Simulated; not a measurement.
# Rh4Te4Al2Ca3Si2, r2SCAN: a self-consistent calculation at fixed positions

Program: an electronic-structure code (development build), plane waves with its own PAW datasets. The cell is a stack of two films. It was generated, and needn't be a real material.

## Input

Lengths are in Å, energies in eV and positions fractional. Keys for the starting density, mixing and convergence are left out.

```yaml
crystal:
  lattice:
    - [5.794234, -0.045972, 0.06771]
    - [-0.610364, 3.920845, 0.016409]
    - [0.175965, 0.088572, 15.185975]
  atoms:
    - { symbol: Rh, position: [0.853411, 0.788557, 0.18375] }
    - { symbol: Rh, position: [0.572311, 0.154562, 0.414441] }
    - { symbol: Rh, position: [0.477326, 0.594517, 0.065594] }
    - { symbol: Rh, position: [0.215464, 0.975748, 0.299066] }
    - { symbol: Te, position: [0.209529, 0.963411, 0.08394] }
    - { symbol: Te, position: [0.949228, 0.323147, 0.31996] }
    - { symbol: Te, position: [0.754953, 0.239474, 0.048908] }
    - { symbol: Te, position: [0.489438, 0.595868, 0.282184] }
    - { symbol: Al, position: [0.847397, 0.817798, 0.64413] }
    - { symbol: Al, position: [0.840656, 0.787505, 0.783216] }
    - { symbol: Ca, position: [0.340752, 0.779218, 0.894869] }
    - { symbol: Ca, position: [0.349247, 0.793156, 0.530618] }
    - { symbol: Ca, position: [0.349886, 0.289613, 0.71334] }
    - { symbol: Si, position: [0.835183, 0.280076, 0.573521] }
    - { symbol: Si, position: [0.841924, 0.282868, 0.853783] }
kpoints:
  mp_grid: { grid: [3, 5, 2], shift: [0.5, 0.0, 0.0] }
magnetization:
  spin_polarized: false
scf:
  occupations: { method: fermi_dirac }
  lower_state_search: "off"
hamiltonian:
  pseudopotentials: { kind: paw }
  xc: r2scan
basis:
  ecutwfc: 500
```

## Result

- Free energy: -61461.2544 eV per cell, -4097.4170 eV per atom (its zero depends on the PAW datasets)
- Energy extrapolated to zero smearing: -61461.1138 eV per cell
- Valence electrons: 176
- k-points at the start of the run: 16
- Spin: not polarised

Electrons near each atom are the smooth valence density's integral over a sphere (radii in Å: Rh 1.40, Te 1.40, Al 1.40, Ca 1.40, Si 1.40). The spheres may overlap, only waves up to 11 Å⁻¹ are summed, and the values aren't ionic charges.

| Atom | Electrons |
|---|---|
| Rh 1 | 16.36 |
| Rh 2 | 16.28 |
| Rh 3 | 16.78 |
| Rh 4 | 16.79 |
| Te 5 | 14.41 |
| Te 6 | 14.38 |
| Te 7 | 14.28 |
| Te 8 | 14.32 |
| Al 9 | 2.64 |
| Al 10 | 2.62 |
| Ca 11 | 8.43 |
| Ca 12 | 8.54 |
| Ca 13 | 8.40 |
| Si 14 | 3.38 |
| Si 15 | 3.37 |

Long-wave Fourier components of the smooth valence density, as its integral over the cell times exp(-iG·r), in electrons:

| h k l | d, Å | Re | Im |
|---|---|---|---|
| 0 0 1 | 15.182 | 14.9 | -61.4 |
| 0 0 2 | 7.591 | -7.88 | -3.84 |
| 1 0 0 | 5.717 | -21.3 | -6.23 |
| 1 0 1 | 5.395 | 8.38 | -0.49 |
| 1 0 -1 | 5.307 | -3.10 | 5.79 |
| 0 0 3 | 5.061 | 23.7 | -16.1 |
| 1 0 2 | 4.622 | -14.7 | 0.45 |
| 1 0 -2 | 4.513 | -23.9 | 9.70 |
| 0 1 0 | 3.916 | 11.3 | 3.63 |
| 1 0 3 | 3.837 | 3.73 | 8.24 |
| 0 1 1 | 3.803 | 2.03 | 8.22 |
| 0 0 4 | 3.796 | -0.47 | -39.4 |
| 0 1 -1 | 3.781 | -11.9 | 21.6 |
| 1 0 -3 | 3.743 | -12.2 | -24.4 |

This state isn't known to be the ground state.
